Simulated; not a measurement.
# Ba2Ti2O6, r2SCAN: a self-consistent calculation at fixed positions

Program: an electronic-structure code (development build), plane waves with its own PAW datasets. The cell matches entry 2100862 of the Crystallography Open Database, at 0.965 times its volume per atom.

## Input

Lengths are in Å, energies in eV and positions fractional. Keys for the starting density, mixing and convergence are left out.

```yaml
crystal:
  lattice:
    - [3.95889088, 3.95889088, 0.0]
    - [3.95889088, -3.95889088, 0.0]
    - [0.0, 0.0, 3.95889088]
  atoms:
    - { symbol: Ba, position: [0.0, 0.5, 0.5] }
    - { symbol: Ba, position: [0.5, 0.0, 0.5] }
    - { symbol: Ti, position: [0.0, 0.0, 0.0] }
    - { symbol: Ti, position: [0.5, 0.5, 0.0] }
    - { symbol: O, position: [0.25, 0.25, 0.0] }
    - { symbol: O, position: [0.75, 0.75, 0.0] }
    - { symbol: O, position: [0.25, 0.75, 0.0] }
    - { symbol: O, position: [0.75, 0.25, 0.0] }
    - { symbol: O, position: [0.0, 0.0, 0.5] }
    - { symbol: O, position: [0.5, 0.5, 0.5] }
kpoints:
  mp_grid: { grid: [3, 3, 5], shift: [0.5, 0.5, 0.5] }
magnetization:
  spin_polarized: false
scf:
  occupations: { method: fermi_dirac, width: 0.0806 }
hamiltonian:
  pseudopotentials: { kind: paw }
  xc: r2scan
basis:
  ecutwfc: 500
```

## Result

- Free energy: -20367.5433 eV per cell, -2036.7543 eV per atom (its zero depends on the PAW datasets)
- Energy extrapolated to zero smearing: -20367.5433 eV per cell
- Valence electrons: 80
- k-points at the start of the run: 9
- Spin: not polarised

Electrons near each atom are the smooth valence density's integral over a sphere (radii in Å: Ba 1.40, Ti 1.40, O 0.95). The spheres may overlap, only waves up to 11 Å⁻¹ are summed, and the values aren't ionic charges.

| Atom | Electrons |
|---|---|
| Ba 1 | 7.46 |
| Ba 2 | 7.46 |
| Ti 3 | 11.80 |
| Ti 4 | 11.80 |
| O 5 | 5.76 |
| O 6 | 5.76 |
| O 7 | 5.76 |
| O 8 | 5.76 |
| O 9 | 5.76 |
| O 10 | 5.76 |

Long-wave Fourier components of the smooth valence density, as its integral over the cell times exp(-iG·r), in electrons:

| h k l | d, Å | Re | Im |
|---|---|---|---|
| 0 0 1 | 3.959 | 17.0 | 0.00 |
| 1 1 0 | 3.959 | 17.0 | 0.00 |
| 1 -1 0 | 3.959 | 17.0 | 0.00 |
| 0 2 0 | 2.799 | 10.8 | 0.00 |
| 1 1 1 | 2.799 | 10.8 | 0.00 |
| 1 1 -1 | 2.799 | 10.8 | 0.00 |
| 1 -1 1 | 2.799 | 10.8 | 0.00 |
| 1 -1 -1 | 2.799 | 10.8 | 0.00 |
| 2 0 0 | 2.799 | 10.8 | 0.00 |
| 0 2 1 | 2.286 | -14.0 | 0.00 |
| 0 2 -1 | 2.286 | -14.0 | 0.00 |
| 2 0 1 | 2.286 | -14.0 | 0.00 |
| 2 0 -1 | 2.286 | -14.0 | 0.00 |
| 0 0 2 | 1.979 | 29.2 | 0.00 |

This state isn't known to be the ground state.
